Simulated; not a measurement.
# CH3, a composed functional: a self-consistent calculation at fixed positions

Program: an electronic-structure code (development build), plane waves with its own PAW datasets. The system is an isolated atom, molecule or cluster in a periodic box.

## Input

Lengths are in Å, energies in eV and positions fractional. Keys for the starting density, mixing and convergence are left out.

```yaml
crystal:
  lattice:
    - [9.525082, 0.0, 0.0]
    - [0.0, 9.561601, 0.0]
    - [0.0, 0.0, 9.146503]
  atoms:
    - { symbol: C, position: [0.531609341, 0.50951848, 0.475230876], spin: 1.0 }
    - { symbol: H, position: [0.574365648, 0.413074014, 0.517927047] }
    - { symbol: H, position: [0.425634352, 0.496057216, 0.441051204] }
    - { symbol: H, position: [0.533010228, 0.586925986, 0.558948796] }
kpoints:
  mp_grid: { grid: [1, 1, 1], shift: [0.0, 0.0, 0.0] }
magnetization:
  spin_polarized: true
scf:
  occupations: { method: gaussian, width: 0.0677 }
hamiltonian:
  pseudopotentials: { kind: paw }
  xc:
    exchange: { pbe: { weight: 1.0, kappa: 1.151, mu: 0.1496 } }
    correlation: lda
basis:
  ecutwfc: 420
```

## Result

- Free energy: -300.5552 eV per cell, -75.1388 eV per atom (its zero depends on the PAW datasets)
- Energy extrapolated to zero smearing: -300.5552 eV per cell
- Valence electrons: 7
- k-points at the start of the run: 1
- Spin: collinear
- Total spin moment of the cell: about 1.0 μB

Electrons near each atom are the smooth valence density's integral over a sphere (radii in Å: C 1.06, H 0.66). The spheres may overlap, only waves up to 11 Å⁻¹ are summed, and the values aren't ionic charges. The spin moments are the program's own, from other spheres that don't overlap.

| Atom | Electrons | Spin moment, μB |
|---|---|---|
| C 1 | 4.24 | 0.17 |
| H 2 | 0.88 | 0.00 |
| H 3 | 0.91 | 0.00 |
| H 4 | 0.91 | 0.00 |

Long-wave Fourier components of the smooth valence density, as its integral over the cell times exp(-iG·r), in electrons:

| h k l | d, Å | Re | Im |
|---|---|---|---|
| 0 1 0 | 9.562 | -6.38 | 0.22 |
| 1 0 0 | 9.525 | -6.35 | 0.98 |
| 0 0 1 | 9.146 | -6.43 | -0.53 |
| 1 1 0 | 6.748 | 5.84 | -1.08 |
| 1 -1 0 | 6.748 | 5.75 | -0.60 |
| 0 1 1 | 6.609 | 5.79 | 0.37 |
| 0 1 -1 | 6.609 | 5.95 | -0.72 |
| 1 0 1 | 6.597 | 5.73 | -0.45 |
| 1 0 -1 | 6.597 | 5.96 | -1.39 |
| 1 1 1 | 5.430 | -5.21 | 0.51 |
| 1 1 -1 | 5.430 | -5.57 | 1.48 |
| 1 -1 1 | 5.430 | -5.26 | 0.11 |
| 1 -1 -1 | 5.430 | -5.31 | 1.08 |
| 0 2 0 | 4.781 | 4.84 | -0.36 |

This state isn't known to be the ground state.
